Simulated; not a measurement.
# Pd2SmAl3, r2SCAN: a self-consistent calculation at fixed positions

Program: an electronic-structure code (development build), plane waves with its own PAW datasets. The cell is a slab in vacuum. It was generated, and needn't be a real material.

## Input

Lengths are in Å, energies in eV and positions fractional. Keys for the starting density, mixing and convergence are left out.

```yaml
crystal:
  lattice:
    - [5.250547, 0.0, 0.0]
    - [-0.016062, -4.081641, 0.0]
    - [0.0, 0.0, 11.831123]
  atoms:
    - { symbol: Pd, position: [0.806947, 0.982842, 0.35623] }
    - { symbol: Pd, position: [0.757725, 0.992815, 0.093821] }
    - { symbol: Sm, position: [0.301187, 0.994808, 0.224326] }
    - { symbol: Al, position: [0.509209, 0.47708, 0.034621] }
    - { symbol: Al, position: [0.7923, 0.548867, 0.218767] }
    - { symbol: Al, position: [0.040324, 0.506026, 0.037582] }
kpoints:
  mp_grid: { grid: [4, 5, 1], shift: [0.0, 0.0, 0.0] }
magnetization:
  spin_polarized: false
scf:
  occupations: { method: gaussian, width: 0.0177 }
  lower_state_search: standard
hamiltonian:
  pseudopotentials: { kind: paw }
  xc: r2scan
basis:
  ecutwfc: 500
```

## Result

- Free energy: -23845.5353 eV per cell, -3974.2559 eV per atom (its zero depends on the PAW datasets)
- Energy extrapolated to zero smearing: -23845.5335 eV per cell
- Valence electrons: 61
- k-points at the start of the run: 11
- Spin: not polarised

Electrons near each atom are the smooth valence density's integral over a sphere (radii in Å: Pd 1.40, Sm 1.40, Al 1.40). The spheres may overlap, only waves up to 11 Å⁻¹ are summed, and the values aren't ionic charges.

| Atom | Electrons |
|---|---|
| Pd 1 | 17.21 |
| Pd 2 | 17.63 |
| Sm 3 | 13.71 |
| Al 4 | 2.19 |
| Al 5 | 2.44 |
| Al 6 | 2.14 |

Long-wave Fourier components of the smooth valence density, as the integral over the cell of the density times exp(-iG·r), in electrons:

| h k l | d, Å | Re | Im |
|---|---|---|---|
| 0 0 1 | 11.831 | 12.0 | -42.3 |
| 0 0 2 | 5.916 | -8.50 | -6.08 |
| 1 0 0 | 5.250 | 2.64 | 19.5 |
| 1 0 1 | 4.799 | 6.42 | 0.59 |
| 1 0 -1 | 4.799 | -13.0 | 3.08 |
| 0 1 0 | 4.082 | 35.6 | 2.85 |
| 0 0 3 | 3.944 | 5.84 | -10.4 |
| 1 0 2 | 3.927 | -0.94 | 15.7 |
| 1 0 -2 | 3.927 | 4.84 | 5.45 |
| 0 1 1 | 3.858 | 4.80 | -27.7 |
| 0 1 -1 | 3.858 | 0.36 | 26.8 |
| 0 1 2 | 3.360 | -8.62 | -2.15 |
| 0 1 -2 | 3.360 | -7.31 | 0.72 |
| 1 -1 0 | 3.229 | 3.53 | 14.0 |

This state isn't known to be the ground state. Spin polarisation was switched off, and a magnetic state may lie much lower.
